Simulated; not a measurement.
# O2H2Ca, r2SCAN: a self-consistent calculation at fixed positions

Program: an electronic-structure code (development build), plane waves with its own PAW datasets. The cell is a slab in vacuum. It was generated, and needn't be a real material.

## Input

Lengths are in Å, energies in eV and positions fractional. Keys for the starting density, mixing and convergence are left out.

```yaml
crystal:
  lattice:
    - [6.074836, 0.0, 0.0]
    - [1.065745, -3.424204, 0.0]
    - [0.0, 0.0, 15.073096]
  atoms:
    - { symbol: O, position: [0.587708, 0.447487, 0.097327] }
    - { symbol: O, position: [0.125644, 0.1907, 0.067334] }
    - { symbol: H, position: [0.459368, 0.513524, 0.066624] }
    - { symbol: H, position: [0.273544, 0.129286, 0.101167] }
    - { symbol: Ca, position: [0.84694, 0.833516, 0.085726] }
kpoints:
  mp_grid: { grid: [3, 5, 1], shift: [0.0, 0.5, 0.0] }
magnetization:
  spin_polarized: false
scf:
  occupations: { method: fermi_dirac }
  lower_state_search: "off"
hamiltonian:
  pseudopotentials: { kind: paw }
  xc: r2scan
basis:
  ecutwfc: 500
```

## Result

- Free energy: -2993.6349 eV per cell, -598.7270 eV per atom (its zero depends on the PAW datasets)
- Energy extrapolated to zero smearing: -2993.6349 eV per cell
- Valence electrons: 24
- k-points at the start of the run: 8
- Spin: not polarised

Electrons near each atom are the smooth valence density's integral over a sphere (radii in Å: O 0.95, H 0.66, Ca 1.40). The spheres may overlap, only waves up to 11 Å⁻¹ are summed, and the values aren't ionic charges.

| Atom | Electrons |
|---|---|
| O 1 | 5.94 |
| O 2 | 5.79 |
| H 3 | 1.33 |
| H 4 | 0.98 |
| Ca 5 | 8.40 |

Long-wave Fourier components of the smooth valence density, as its integral over the cell times exp(-iG·r), in electrons:

| h k l | d, Å | Re | Im |
|---|---|---|---|
| 0 0 1 | 15.073 | 20.3 | -11.8 |
| 0 0 2 | 7.537 | 10.9 | -19.2 |
| 1 0 0 | 5.800 | 2.79 | 4.38 |
| 1 0 1 | 5.413 | 5.58 | 2.66 |
| 1 0 -1 | 5.413 | -0.05 | 4.08 |
| 0 0 3 | 5.024 | -0.16 | -20.0 |
| 1 0 2 | 4.597 | 6.90 | -0.69 |
| 1 0 -2 | 4.597 | -1.76 | 2.42 |
| 1 0 3 | 3.798 | 5.93 | -4.39 |
| 1 0 -3 | 3.798 | -1.97 | 0.49 |
| 0 0 4 | 3.768 | -8.93 | -15.1 |
| 1 1 0 | 3.428 | 0.41 | -0.41 |
| 0 1 0 | 3.424 | -0.07 | -1.39 |
| 1 1 1 | 3.343 | 0.26 | -1.14 |

This state isn't known to be the ground state.
